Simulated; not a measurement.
# K2O4Pr2, PBE: a self-consistent calculation at fixed positions

Program: an electronic-structure code (development build), plane waves with its own PAW datasets. The cell is strained, with displaced atoms. It was generated, and needn't be a real material.

## Input

Lengths are in Å, energies in eV and positions fractional. Keys for the starting density, mixing and convergence are left out.

```yaml
crystal:
  lattice:
    - [5.512966, 3.165137, -0.044122]
    - [-1.830053, 3.151969, -0.000188]
    - [1.800138, 1.033018, 6.226535]
  atoms:
    - { symbol: K, position: [0.99171, 0.006995, 0.992514] }
    - { symbol: K, position: [0.502315, 0.512927, 0.993936] }
    - { symbol: O, position: [0.269004, 0.518241, 0.689171] }
    - { symbol: O, position: [0.762474, 0.011942, 0.705433] }
    - { symbol: O, position: [0.238376, 0.007395, 0.293645] }
    - { symbol: O, position: [0.730817, 0.510389, 0.319957] }
    - { symbol: Pr, position: [0.993248, 0.481374, 0.503822] }
    - { symbol: Pr, position: [0.50179, 0.99954, 0.502586] }
kpoints:
  mp_grid: { grid: [3, 5, 3], shift: [0.0, 0.5, 0.0] }
magnetization:
  spin_polarized: false
scf:
  occupations: { method: fermi_dirac }
  lower_state_search: "off"
hamiltonian:
  pseudopotentials: { kind: paw }
  xc: pbe
basis:
  ecutwfc: 420
```

## Result

- Free energy: -19224.1158 eV per cell, -2403.0145 eV per atom (its zero depends on the PAW datasets)
- Energy extrapolated to zero smearing: -19223.6851 eV per cell
- Valence electrons: 68
- k-points at the start of the run: 23
- Spin: not polarised

Electrons near each atom are the smooth valence density's integral over a sphere (radii in Å: K 1.40, O 0.95, Pr 1.40). The spheres may overlap, only waves up to 11 Å⁻¹ are summed, and the values aren't ionic charges.

| Atom | Electrons |
|---|---|
| K 1 | 7.88 |
| K 2 | 7.89 |
| O 3 | 5.62 |
| O 4 | 5.62 |
| O 5 | 5.58 |
| O 6 | 5.63 |
| Pr 7 | 10.49 |
| Pr 8 | 10.50 |

Long-wave Fourier components of the smooth valence density, as its integral over the cell times exp(-iG·r), in electrons:

| h k l | d, Å | Re | Im |
|---|---|---|---|
| 0 0 1 | 6.241 | -13.3 | 1.17 |
| 1 0 0 | 6.045 | -0.54 | 1.01 |
| 1 0 1 | 5.225 | -0.34 | -0.21 |
| 1 0 -1 | 3.794 | 0.83 | -0.43 |
| 0 1 0 | 3.645 | 0.10 | -0.30 |
| 1 0 2 | 3.207 | -1.83 | 1.05 |
| 0 1 -1 | 3.147 | 1.23 | 0.82 |
| 0 1 1 | 3.147 | 1.06 | 0.61 |
| 1 -1 0 | 3.127 | 0.07 | 1.51 |
| 2 0 1 | 3.126 | 1.37 | 0.66 |
| 0 0 2 | 3.120 | 8.00 | 0.71 |
| 1 1 0 | 3.115 | 0.91 | -1.52 |
| 2 0 0 | 3.022 | 3.52 | 0.78 |
| 1 -1 1 | 2.995 | 3.69 | -0.56 |

This state isn't known to be the ground state.
